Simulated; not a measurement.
# N2C2H6, PBE: a self-consistent calculation at fixed positions

Program: an electronic-structure code (development build), plane waves with its own PAW datasets. The system is an isolated atom, molecule or cluster in a periodic box.

## Input

Lengths are in Å, energies in eV and positions fractional. Keys for the starting density, mixing and convergence are left out.

```yaml
crystal:
  lattice:
    - [10.499539, 0.0, 0.0]
    - [0.0, 11.584923, 0.0]
    - [0.0, 0.0, 12.530644]
  atoms:
    - { symbol: "N", position: [0.469047651, 0.391189079, 0.590965284] }
    - { symbol: "N", position: [0.490998408, 0.514346361, 0.577444909] }
    - { symbol: C, position: [0.517388376, 0.545396578, 0.483724467] }
    - { symbol: C, position: [0.540839306, 0.470590492, 0.392309018] }
    - { symbol: H, position: [0.398427803, 0.361099343, 0.538490281] }
    - { symbol: H, position: [0.413284788, 0.383902242, 0.666153778] }
    - { symbol: H, position: [0.533143474, 0.638900657, 0.472530755] }
    - { symbol: H, position: [0.601572197, 0.398983873, 0.413447471] }
    - { symbol: H, position: [0.591412721, 0.516366405, 0.333846222] }
    - { symbol: H, position: [0.455577447, 0.437891495, 0.358446055] }
kpoints:
  mp_grid: { grid: [1, 1, 1], shift: [0.0, 0.0, 0.0] }
magnetization:
  spin_polarized: false
scf:
  occupations: { method: fixed }
  lower_state_search: "off"
hamiltonian:
  pseudopotentials: { kind: paw }
  xc: pbe
basis:
  ecutwfc: 420
```

## Result

- Free energy: -1364.8063 eV per cell, -136.4806 eV per atom (its zero depends on the PAW datasets)
- Valence electrons: 24
- k-points at the start of the run: 1
- Spin: not polarised

Electrons near each atom are the smooth valence density's integral over a sphere (radii in Å: N 1.02, C 1.06, H 0.66). The spheres may overlap, only waves up to 11 Å⁻¹ are summed, and the values aren't ionic charges.

| Atom | Electrons |
|---|---|
| N 1 | 5.30 |
| N 2 | 5.41 |
| C 3 | 4.96 |
| C 4 | 4.83 |
| H 5 | 0.91 |
| H 6 | 0.82 |
| H 7 | 0.86 |
| H 8 | 0.88 |
| H 9 | 0.93 |
| H 10 | 0.91 |

Long-wave Fourier components of the smooth valence density, as its integral over the cell times exp(-iG·r), in electrons:

| h k l | d, Å | Re | Im |
|---|---|---|---|
| 0 0 1 | 12.531 | -19.6 | 1.07 |
| 0 1 0 | 11.585 | -20.7 | -3.67 |
| 1 0 0 | 10.499 | -22.1 | 0.27 |
| 0 1 1 | 8.507 | 18.3 | 2.15 |
| 0 1 -1 | 8.507 | 15.5 | 2.98 |
| 1 0 1 | 8.048 | 20.4 | -1.35 |
| 1 0 -1 | 8.048 | 15.9 | 0.97 |
| 1 1 0 | 7.780 | 18.1 | 2.67 |
| 1 -1 0 | 7.780 | 20.2 | -3.73 |
| 1 1 1 | 6.609 | -18.1 | -1.99 |
| 1 1 -1 | 6.609 | -11.7 | -1.67 |
| 1 -1 1 | 6.609 | -17.2 | 3.86 |
| 1 -1 -1 | 6.609 | -15.9 | 1.33 |
| 0 0 2 | 6.265 | 9.57 | -2.39 |

This state isn't known to be the ground state.
